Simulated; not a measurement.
# LiP2Ca2, a composed functional: a self-consistent calculation at fixed positions

Program: an electronic-structure code (development build), plane waves with its own PAW datasets. The cell is a known structure type with other elements put in, then strained and with its atoms displaced. It was generated, and needn't be a real material.

## Input

Lengths are in Å, energies in eV and positions fractional. Keys for the starting density, mixing and convergence are left out.

```yaml
crystal:
  lattice:
    - [-0.007038, 4.16848, -0.026414]
    - [4.248546, -0.007038, -0.03338]
    - [2.161557, 2.113008, -5.177271]
  atoms:
    - { symbol: Li, position: [0.013807, 0.967745, 0.985633] }
    - { symbol: P, position: [0.346944, 0.337713, 0.255665] }
    - { symbol: P, position: [0.573177, 0.60712, 0.777943] }
    - { symbol: Ca, position: [0.770853, 0.245527, 0.48798] }
    - { symbol: Ca, position: [0.241381, 0.795592, 0.521105] }
kpoints:
  mp_grid: { grid: [5, 5, 4], shift: [0.5, 0.5, 0.0] }
magnetization:
  spin_polarized: false
scf:
  occupations: { method: fermi_dirac, width: 0.0185 }
  lower_state_search: "off"
hamiltonian:
  pseudopotentials: { kind: paw }
  xc: { exchange: { slater: 0.83, pbe: 0.17 }, correlation: lyp }
basis:
  ecutwfc: 420
```

## Result

- Free energy: -5164.3811 eV per cell, -1032.8762 eV per atom (its zero depends on the PAW datasets)
- Energy extrapolated to zero smearing: -5164.3796 eV per cell
- Valence electrons: 33
- k-points at the start of the run: 51
- Spin: not polarised

Electrons near each atom are the smooth valence density's integral over a sphere (radii in Å: Li 1.40, P 1.39, Ca 1.40). The spheres may overlap, only waves up to 11 Å⁻¹ are summed, and the values aren't ionic charges.

| Atom | Electrons |
|---|---|
| Li 1 | 2.45 |
| P 2 | 4.95 |
| P 3 | 4.73 |
| Ca 4 | 9.17 |
| Ca 5 | 9.26 |

Long-wave Fourier components of the smooth valence density, as its integral over the cell times exp(-iG·r), in electrons:

| h k l | d, Å | Re | Im |
|---|---|---|---|
| 0 0 1 | 5.147 | -13.0 | 0.63 |
| 0 1 1 | 3.949 | -6.17 | 0.84 |
| 0 1 0 | 3.905 | 0.51 | -0.54 |
| 1 0 1 | 3.881 | -1.70 | -0.60 |
| 1 0 0 | 3.847 | -0.79 | -1.36 |
| 1 -1 0 | 2.980 | -5.71 | -1.25 |
| 1 1 1 | 2.970 | -5.80 | 3.60 |
| 0 1 2 | 2.690 | 6.95 | -0.03 |
| 1 0 2 | 2.666 | 2.59 | 0.45 |
| 0 1 -1 | 2.649 | 3.26 | 0.91 |
| 1 0 -1 | 2.633 | 1.40 | 0.40 |
| 1 1 2 | 2.595 | 11.2 | -1.63 |
| 1 -1 -1 | 2.582 | 11.1 | 0.59 |
| 1 -1 1 | 2.577 | 11.0 | 0.26 |

This state isn't known to be the ground state.
